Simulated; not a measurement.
# Bi2O6Al2F, PBE: a self-consistent calculation at fixed positions

Program: an electronic-structure code (development build), plane waves with its own PAW datasets. The cell is a crystal's, with a point defect. It was generated, and needn't be a real material.

## Input

Lengths are in Å, energies in eV and positions fractional. Keys for the starting density, mixing and convergence are left out.

```yaml
crystal:
  lattice:
    - [2.739322, 4.726531, 0.012881]
    - [-2.724162, 4.717778, 0.008042]
    - [-0.001035, -3.13807, 4.526888]
  atoms:
    - { symbol: Bi, position: [0.003907, 0.99927, 0.999063] }
    - { symbol: Bi, position: [0.493648, 0.501331, 0.494808] }
    - { symbol: O, position: [0.493608, 0.435751, 0.87306] }
    - { symbol: O, position: [0.946674, 0.492942, 0.874948] }
    - { symbol: O, position: [0.439832, 0.949314, 0.878801] }
    - { symbol: O, position: [0.437914, 0.939849, 0.37126] }
    - { symbol: O, position: [0.936851, 0.992611, 0.369057] }
    - { symbol: O, position: [0.982357, 0.452655, 0.37249] }
    - { symbol: Al, position: [0.221529, 0.217863, 0.659962] }
    - { symbol: Al, position: [0.720976, 0.719771, 0.165487] }
    - { symbol: F, position: [0.07045, 0.786419, 0.568869] }
kpoints:
  mp_grid: { grid: [4, 4, 4], shift: [0.0, 0.0, 0.5] }
magnetization:
  spin_polarized: false
scf:
  occupations: { method: fermi_dirac }
  lower_state_search: "off"
hamiltonian:
  pseudopotentials: { kind: paw }
  xc: pbe
basis:
  ecutwfc: 420
```

## Result

- Free energy: -30078.7140 eV per cell, -2734.4285 eV per atom (its zero depends on the PAW datasets)
- Energy extrapolated to zero smearing: -30078.6669 eV per cell
- Valence electrons: 79
- k-points at the start of the run: 32
- Spin: not polarised

Electrons near each atom are the smooth valence density's integral over a sphere (radii in Å: Bi 1.40, O 0.95, Al 1.40, F 0.96). The spheres may overlap, only waves up to 11 Å⁻¹ are summed, and the values aren't ionic charges.

| Atom | Electrons |
|---|---|
| Bi 1 | 12.76 |
| Bi 2 | 12.71 |
| O 3 | 5.74 |
| O 4 | 5.73 |
| O 5 | 5.76 |
| O 6 | 5.76 |
| O 7 | 5.79 |
| O 8 | 5.78 |
| Al 9 | 3.40 |
| Al 10 | 3.54 |
| F 11 | 6.92 |

Long-wave Fourier components of the smooth valence density, as its integral over the cell times exp(-iG·r), in electrons:

| h k l | d, Å | Re | Im |
|---|---|---|---|
| 0 0 1 | 4.534 | -5.18 | 2.03 |
| 1 0 0 | 4.478 | 5.54 | -3.15 |
| 0 1 0 | 4.462 | 1.40 | 6.10 |
| 1 1 -1 | 4.455 | -1.25 | -5.92 |
| 1 1 0 | 3.887 | 13.5 | -2.35 |
| 1 0 -1 | 3.880 | 4.00 | 6.98 |
| 0 1 -1 | 3.878 | 11.3 | 0.86 |
| 1 0 1 | 2.767 | 6.25 | -1.77 |
| 0 1 1 | 2.760 | 6.76 | -10.0 |
| 1 1 -2 | 2.754 | 8.05 | 10.5 |
| 1 -1 0 | 2.732 | 4.75 | -5.65 |
| 2 1 -1 | 2.731 | 3.14 | -3.81 |
| 1 2 -1 | 2.724 | 10.7 | -2.05 |
| 1 1 1 | 2.362 | -4.64 | -2.39 |

This state isn't known to be the ground state.
